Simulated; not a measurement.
# CrN, LDA +U: a self-consistent calculation at fixed positions

Program: an electronic-structure code (development build), plane waves with its own PAW datasets. The cell is a known structure type with other elements put in, at an estimated volume. It was generated, and needn't be a real material.

## Input

Lengths are in Å, energies in eV and positions fractional. Keys for the starting density, mixing and convergence are left out.

```yaml
crystal:
  lattice:
    - [0.0, 2.13867521, 2.13867521]
    - [2.13867521, 0.0, 2.13867521]
    - [2.13867521, 2.13867521, 0.0]
  atoms:
    - { symbol: Cr, position: [0.0, 0.0, 0.0], spin: 3.0 }
    - { symbol: "N", position: [0.5, 0.5, 0.5] }
kpoints:
  mp_grid: { grid: [7, 7, 7], shift: [0.0, 0.0, 0.0] }
magnetization:
  spin_polarized: true
scf:
  occupations: { method: fermi_dirac }
hamiltonian:
  pseudopotentials: { kind: paw }
  xc: lda
  hubbard:
    projectors: all-electron-ortho-atomic
    sites: [{ species: Cr, l: d, u_eff: 3.75 }]
basis:
  ecutwfc: 420
```

## Result

- Free energy: -3695.0087 eV per cell, -1847.5044 eV per atom (its zero depends on the PAW datasets)
- Energy extrapolated to zero smearing: -3695.0021 eV per cell
- Valence electrons: 19
- k-points at the start of the run: 20
- Spin: collinear
- Total spin moment of the cell: about 3.0 μB

Electrons near each atom are the smooth valence density's integral over a sphere (radii in Å: Cr 1.40, N 1.02). The spheres may overlap, only waves up to 11 Å⁻¹ are summed, and the values aren't ionic charges. The spin moments are the program's own, from other spheres that don't overlap.

| Atom | Electrons | Spin moment, μB |
|---|---|---|
| Cr 1 | 13.65 | 2.71 |
| N 2 | 4.91 | -0.19 |

Eigenvalues of the Hubbard occupation matrices (spin up; spin down):

- Cr 1 3d: 0.46 0.46 0.99 0.99 0.99; 0.08 0.08 0.08 0.23 0.23

Long-wave Fourier components of the smooth valence density, as its integral over the cell times exp(-iG·r), in electrons:

| h k l | d, Å | Re | Im |
|---|---|---|---|
| 0 0 1 | 2.470 | 5.27 | 0.00 |
| 0 1 0 | 2.470 | 5.27 | 0.00 |
| 1 0 0 | 2.470 | 5.27 | 0.00 |
| 1 1 1 | 2.470 | 5.27 | 0.00 |
| 0 1 1 | 2.139 | 9.40 | 0.00 |
| 1 0 1 | 2.139 | 9.40 | 0.00 |
| 1 1 0 | 2.139 | 9.40 | 0.00 |
| 0 1 -1 | 1.512 | 5.60 | 0.00 |
| 1 0 -1 | 1.512 | 5.60 | 0.00 |
| 1 1 2 | 1.512 | 5.60 | 0.00 |
| 1 2 1 | 1.512 | 5.60 | 0.00 |
| 1 -1 0 | 1.512 | 5.60 | 0.00 |
| 2 1 1 | 1.512 | 5.60 | 0.00 |
| 0 1 2 | 1.290 | 2.76 | 0.00 |

This state isn't known to be the ground state.
